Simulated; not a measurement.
# O4Li2Cr2, r2SCAN: a self-consistent calculation at fixed positions

Program: an electronic-structure code (development build), plane waves with its own PAW datasets. The cell is strained, with displaced atoms. It was generated, and needn't be a real material.

## Input

Lengths are in Å, energies in eV and positions fractional. Keys for the starting density, mixing and convergence are left out.

```yaml
crystal:
  lattice:
    - [4.188334, 2.49149, -0.033821]
    - [-1.407752, 2.511652, 0.067658]
    - [-0.078315, -1.590102, 4.734758]
  atoms:
    - { symbol: O, position: [0.112392, 0.355726, 0.711803] }
    - { symbol: O, position: [0.583167, 0.793414, 0.711978] }
    - { symbol: O, position: [0.386537, 0.16986, 0.26463] }
    - { symbol: O, position: [0.875918, 0.655172, 0.252938] }
    - { symbol: Li, position: [0.038443, 0.989093, 0.02287] }
    - { symbol: Li, position: [0.515239, 0.495268, 0.992126] }
    - { symbol: Cr, position: [0.254356, 0.772148, 0.519821] }
    - { symbol: Cr, position: [0.727025, 0.212744, 0.494635] }
kpoints:
  mp_grid: { grid: [4, 6, 4], shift: [0.0, 0.0, 0.5] }
magnetization:
  spin_polarized: false
scf:
  occupations: { method: fermi_dirac, width: 0.0109 }
  lower_state_search: "off"
hamiltonian:
  pseudopotentials: { kind: paw }
  xc: r2scan
basis:
  ecutwfc: 500
```

## Result

- Free energy: -9454.2155 eV per cell, -1181.7769 eV per atom (its zero depends on the PAW datasets)
- Energy extrapolated to zero smearing: -9454.2139 eV per cell
- Valence electrons: 58
- k-points at the start of the run: 48
- Spin: not polarised

Electrons near each atom are the smooth valence density's integral over a sphere (radii in Å: O 0.95, Li 1.40, Cr 1.40). The spheres may overlap, only waves up to 11 Å⁻¹ are summed, and the values aren't ionic charges.

| Atom | Electrons |
|---|---|
| O 1 | 5.83 |
| O 2 | 5.91 |
| O 3 | 5.82 |
| O 4 | 5.76 |
| Li 5 | 3.60 |
| Li 6 | 3.73 |
| Cr 7 | 14.95 |
| Cr 8 | 14.48 |

Long-wave Fourier components of the smooth valence density, as the integral over the cell of the density times exp(-iG·r), in electrons:

| h k l | d, Å | Re | Im |
|---|---|---|---|
| 1 0 0 | 4.790 | -2.83 | -0.99 |
| 0 0 1 | 4.759 | -21.5 | 0.48 |
| 1 0 -1 | 3.733 | -0.45 | 0.84 |
| 1 0 1 | 3.105 | 4.29 | -0.48 |
| 0 1 0 | 2.790 | 1.46 | 0.78 |
| 0 1 -1 | 2.718 | -0.83 | 1.44 |
| 1 1 -1 | 2.454 | -15.8 | -3.00 |
| 1 -1 0 | 2.433 | -10.0 | -0.89 |
| 2 0 0 | 2.395 | -9.31 | -2.41 |
| 1 1 0 | 2.389 | 4.74 | -0.16 |
| 0 0 2 | 2.379 | 4.51 | -4.39 |
| 2 0 -1 | 2.316 | 3.79 | 0.97 |
| 1 0 -2 | 2.305 | 1.49 | 1.08 |
| 1 -1 1 | 2.283 | 4.00 | -3.07 |

This state isn't known to be the ground state. Spin polarisation was switched off, and a magnetic state may lie much lower.
